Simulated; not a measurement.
# FeO, PBE0: a self-consistent calculation at fixed positions

Program: an electronic-structure code (development build), plane waves with its own PAW datasets. The cell is a known structure type with other elements put in, at an estimated volume. It was generated, and needn't be a real material.

## Input

Lengths are in Å, energies in eV and positions fractional. Keys for the starting density, mixing and convergence are left out.

```yaml
crystal:
  lattice:
    - [0.0, 1.984156, 1.984156]
    - [1.984156, 0.0, 1.984156]
    - [1.984156, 1.984156, 0.0]
  atoms:
    - { symbol: Fe, position: [0.0, 0.0, 0.0], spin: 4.0 }
    - { symbol: O, position: [0.5, 0.5, 0.5], spin: 0.0 }
kpoints:
  mp_grid: { grid: [8, 8, 8], shift: [0, 0, 0] }
magnetization:
  spin_polarized: true
scf:
  occupations: { method: fermi_dirac }
hamiltonian:
  pseudopotentials: { kind: paw }
  xc: pbe0
basis:
  ecutwfc: 420
```

## Result

- Free energy: -5046.0223 eV per cell, -2523.0111 eV per atom (its zero depends on the PAW datasets)
- Energy extrapolated to zero smearing: -5046.0223 eV per cell
- Valence electrons: 22
- k-points at the start of the run: 29
- Spin: collinear
- Total spin moment of the cell: about 4.0 μB

Electrons near each atom are the smooth valence density's integral over a sphere (radii in Å: Fe 1.40, O 0.95). The spheres may overlap, only waves up to 11 Å⁻¹ are summed, and the values aren't ionic charges. The spin moments are the program's own, from other spheres that don't overlap.

| Atom | Electrons | Spin moment, μB |
|---|---|---|
| Fe 1 | 16.56 | 3.42 |
| O 2 | 5.99 | 0.31 |

Long-wave Fourier components of the smooth valence density, as its integral over the cell times exp(-iG·r), in electrons:

| h k l | d, Å | Re | Im |
|---|---|---|---|
| 0 0 1 | 2.291 | 5.81 | 0.00 |
| 0 1 0 | 2.291 | 5.95 | 0.00 |
| 1 0 0 | 2.291 | 5.95 | 0.00 |
| 1 1 1 | 2.291 | 5.95 | 0.00 |
| 0 1 1 | 1.984 | 11.5 | 0.00 |
| 1 0 1 | 1.984 | 11.5 | 0.00 |
| 1 1 0 | 1.984 | 11.5 | 0.00 |
| 0 1 -1 | 1.403 | 6.85 | 0.00 |
| 1 0 -1 | 1.403 | 6.85 | 0.00 |
| 1 1 2 | 1.403 | 6.85 | 0.00 |
| 1 2 1 | 1.403 | 7.11 | 0.00 |
| 1 -1 0 | 1.403 | 7.11 | 0.00 |
| 2 1 1 | 1.403 | 7.11 | 0.00 |
| 0 1 2 | 1.196 | 2.94 | 0.00 |

This state isn't known to be the ground state. A hybrid can settle in a wrong state on a partly filled d or f shell, so these values are doubtful.
